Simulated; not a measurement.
# HgAgNa2O2, PBE: a self-consistent calculation at fixed positions

Program: an electronic-structure code (development build), plane waves with its own PAW datasets. The cell is a known structure type with other elements put in, at an estimated volume. It was generated, and needn't be a real material.

## Input

Lengths are in Å, energies in eV and positions fractional. Keys for the starting density, mixing and convergence are left out.

```yaml
crystal:
  lattice:
    - [0.0, 4.295819, 0.0]
    - [4.295819, 0.0, 0.0]
    - [2.147909, 2.147909, -5.406259]
  atoms:
    - { symbol: Hg, position: [0.0, 0.0, 0.0] }
    - { symbol: Ag, position: [0.581, 0.581, 0.838] }
    - { symbol: Na, position: [0.266, 0.766, 0.468] }
    - { symbol: Na, position: [0.766, 0.266, 0.468] }
    - { symbol: O, position: [0.833, 0.833, 0.334] }
    - { symbol: O, position: [0.159, 0.159, 0.682] }
kpoints:
  mp_grid: { grid: [5, 5, 4], shift: [0.0, 0.0, 0.5] }
magnetization:
  spin_polarized: false
scf:
  occupations: { method: fermi_dirac }
  lower_state_search: "off"
hamiltonian:
  pseudopotentials: { kind: paw }
  xc: pbe
basis:
  ecutwfc: 420
```

## Result

- Free energy: -25508.5769 eV per cell, -4251.4295 eV per atom (its zero depends on the PAW datasets)
- Energy extrapolated to zero smearing: -25508.5414 eV per cell
- Valence electrons: 69
- k-points at the start of the run: 30
- Spin: not polarised

Electrons near each atom are the smooth valence density's integral over a sphere (radii in Å: Hg 1.40, Ag 1.40, Na 1.40, O 0.95). The spheres may overlap, only waves up to 11 Å⁻¹ are summed, and the values aren't ionic charges.

| Atom | Electrons |
|---|---|
| Hg 1 | 19.71 |
| Ag 2 | 17.92 |
| Na 3 | 8.49 |
| Na 4 | 8.49 |
| O 5 | 5.80 |
| O 6 | 5.84 |

Long-wave Fourier components of the smooth valence density, as its integral over the cell times exp(-iG·r), in electrons:

| h k l | d, Å | Re | Im |
|---|---|---|---|
| 0 0 1 | 5.406 | 4.89 | 11.2 |
| 0 1 0 | 3.992 | 7.39 | 7.44 |
| 1 0 0 | 3.992 | 7.39 | 7.44 |
| 0 1 1 | 3.992 | 7.39 | -7.44 |
| 1 0 1 | 3.992 | 7.39 | -7.44 |
| 1 -1 0 | 3.038 | 21.0 | 0.00 |
| 1 1 1 | 3.038 | 21.0 | 0.00 |
| 0 1 -1 | 2.761 | 2.44 | 11.2 |
| 1 0 -1 | 2.761 | 2.44 | 11.2 |
| 0 1 2 | 2.761 | 2.44 | -11.2 |
| 1 0 2 | 2.761 | 2.44 | -11.2 |
| 0 0 2 | 2.703 | 13.3 | 15.9 |
| 1 -1 1 | 2.648 | 25.6 | 12.4 |
| 1 -1 -1 | 2.648 | 25.6 | -12.4 |

This state isn't known to be the ground state.
